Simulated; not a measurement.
# Rh3S4, revPBE with spin-orbit coupling: a self-consistent calculation at fixed positions

Program: an electronic-structure code (development build), plane waves with its own PAW datasets. The cell is a known structure type with other elements put in, then strained and with its atoms displaced. It was generated, and needn't be a real material.

## Input

Lengths are in Å, energies in eV and positions fractional. Keys for the starting density, mixing and convergence are left out.

```yaml
crystal:
  lattice:
    - [0.018438, 3.509523, -0.054108]
    - [5.798907, 0.031415, -0.030046]
    - [-2.860601, 1.816896, -5.131101]
  atoms:
    - { symbol: Rh, position: [0.017171, 0.004032, 0.000432], spin: 1, spin_axis: [-0.4652, 0.29547, -0.83444] }
    - { symbol: Rh, position: [0.245154, 0.753355, 0.50357], spin: 1, spin_axis: [-0.4652, 0.29547, -0.83444] }
    - { symbol: Rh, position: [0.727097, 0.260914, 0.511454], spin: 1, spin_axis: [-0.4652, 0.29547, -0.83444] }
    - { symbol: S, position: [0.103435, 0.213218, 0.758997] }
    - { symbol: S, position: [0.900809, 0.777395, 0.228866] }
    - { symbol: S, position: [0.605086, 0.715313, 0.77581] }
    - { symbol: S, position: [0.391919, 0.285516, 0.239087] }
kpoints:
  mp_grid: { grid: [6, 4, 4], shift: [0.0, 0.5, 0.5] }
magnetization:
  noncollinear: true
  spin_orbit: true
scf:
  occupations: { method: fermi_dirac }
hamiltonian:
  pseudopotentials: { kind: paw_fr }
  xc: revpbe
basis:
  ecutwfc: 420
```

## Result

- Free energy: -22849.3344 eV per cell, -3264.1906 eV per atom (its zero depends on the PAW datasets)
- Energy extrapolated to zero smearing: -22849.2672 eV per cell
- Valence electrons: 75
- k-points at the start of the run: 96
- Spin: spinor wavefunctions, with every site's spin moment under 0.01 μB

Electrons near each atom are the smooth valence density's integral over a sphere (radii in Å: Rh 1.40, S 1.32). The spheres may overlap, only waves up to 11 Å⁻¹ are summed, and the values aren't ionic charges.

| Atom | Electrons |
|---|---|
| Rh 1 | 16.98 |
| Rh 2 | 16.56 |
| Rh 3 | 16.60 |
| S 4 | 5.61 |
| S 5 | 5.49 |
| S 6 | 5.69 |
| S 7 | 5.67 |

Long-wave Fourier components of the smooth valence density, as its integral over the cell times exp(-iG·r), in electrons:

| h k l | d, Å | Re | Im |
|---|---|---|---|
| 0 0 1 | 5.117 | -12.4 | 1.29 |
| 0 1 0 | 5.068 | 13.4 | -0.27 |
| 0 1 -1 | 5.022 | 13.9 | 0.11 |
| 1 0 1 | 3.350 | 12.0 | -0.99 |
| 1 0 0 | 3.288 | 10.2 | -1.46 |
| 1 1 0 | 3.015 | 27.6 | -0.57 |
| 1 -1 1 | 2.988 | 26.0 | 1.01 |
| 0 1 1 | 2.954 | 11.5 | 0.21 |
| 0 1 -2 | 2.927 | 11.2 | 0.10 |
| 0 2 -1 | 2.899 | 26.2 | -1.54 |
| 1 1 1 | 2.635 | -2.75 | -1.15 |
| 1 -1 2 | 2.603 | -16.2 | -1.36 |
| 1 1 -1 | 2.562 | -16.2 | -2.98 |
| 0 0 2 | 2.558 | 20.3 | -1.76 |

This state isn't known to be the ground state.
